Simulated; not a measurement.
# Ni2O4Ag2, PBE with spin-orbit coupling: a self-consistent calculation at fixed positions

Program: an electronic-structure code (development build), plane waves with its own PAW datasets. The cell is a known structure type with other elements put in, at an estimated volume. It was generated, and needn't be a real material.

## Input

Lengths are in Å, energies in eV and positions fractional. Keys for the starting density, mixing and convergence are left out.

```yaml
crystal:
  lattice:
    - [1.52541673, 2.64209745, 0.0]
    - [-1.52541673, 2.64209745, 0.0]
    - [0.0, 0.0, 12.44326414]
  atoms:
    - { symbol: Ni, position: [0.0, 0.0, 0.0], spin: 2, spin_axis: [0.5, 0.86603, 0.0] }
    - { symbol: Ni, position: [0.0, 0.0, 0.5], spin: 2, spin_axis: [0.5, 0.86603, 0.0] }
    - { symbol: O, position: [0.3333, 0.3334, 0.0833] }
    - { symbol: O, position: [0.6666, 0.6667, 0.5833] }
    - { symbol: O, position: [0.3333, 0.3334, 0.4167] }
    - { symbol: O, position: [0.6667, 0.6667, 0.9167] }
    - { symbol: Ag, position: [0.3333, 0.3334, 0.25] }
    - { symbol: Ag, position: [0.6666, 0.6667, 0.75] }
kpoints:
  mp_grid: { grid: [7, 7, 2], shift: [0.0, 0.0, 0.0] }
magnetization:
  noncollinear: true
  spin_orbit: true
scf:
  occupations: { method: fermi_dirac }
hamiltonian:
  pseudopotentials: { kind: paw_fr }
  xc: pbe
basis:
  ecutwfc: 420
```

## Result

- Free energy: -29130.0601 eV per cell, -3641.2575 eV per atom (its zero depends on the PAW datasets)
- Energy extrapolated to zero smearing: -29129.9916 eV per cell
- Valence electrons: 98
- k-points at the start of the run: 98
- Spin: spinor wavefunctions
- Total spin moment of the cell: about (1.0, 1.7, 0.0) μB

Electrons near each atom are the smooth valence density's integral over a sphere (radii in Å: Ni 1.38, O 0.95, Ag 1.40). The spheres may overlap, only waves up to 11 Å⁻¹ are summed, and the values aren't ionic charges. The spin moments are the program's own, under a smooth weight round each atom that overlaps its neighbours', so an atom can show some of a neighbour's spin and they needn't add up to the total.

| Atom | Electrons | Spin moment (x, y, z), μB |
|---|---|---|
| Ni 1 | 17.78 | 0.41, 0.71, 0.00 |
| Ni 2 | 17.78 | 0.41, 0.71, 0.00 |
| O 3 | 5.58 | 0.06, 0.11, 0.00 |
| O 4 | 5.58 | 0.06, 0.11, 0.00 |
| O 5 | 5.58 | 0.06, 0.11, 0.00 |
| O 6 | 5.58 | 0.06, 0.11, 0.00 |
| Ag 7 | 18.09 | 0.00, 0.00, 0.00 |
| Ag 8 | 18.09 | 0.00, 0.00, 0.00 |

Long-wave Fourier components of the smooth valence density, as its integral over the cell times exp(-iG·r), in electrons:

| h k l | d, Å | Re | Im |
|---|---|---|---|
| 0 0 2 | 6.222 | 10.3 | 0.00 |
| 0 0 4 | 3.111 | 44.2 | 0.00 |
| 0 1 0 | 2.642 | 5.83 | 0.01 |
| 1 0 0 | 2.642 | 5.83 | 0.00 |
| 1 1 0 | 2.642 | 5.83 | 0.00 |
| 0 1 1 | 2.584 | -26.1 | 0.01 |
| 0 1 -1 | 2.584 | 26.1 | -0.01 |
| 1 0 1 | 2.584 | -26.1 | -0.01 |
| 1 0 -1 | 2.584 | 26.1 | 0.01 |
| 1 1 1 | 2.584 | 26.1 | 0.00 |
| 1 1 -1 | 2.584 | -26.1 | 0.00 |
| 0 1 2 | 2.432 | 30.8 | 0.00 |
| 0 1 -2 | 2.432 | 30.8 | 0.00 |
| 1 0 2 | 2.432 | 30.8 | 0.00 |

This state isn't known to be the ground state.
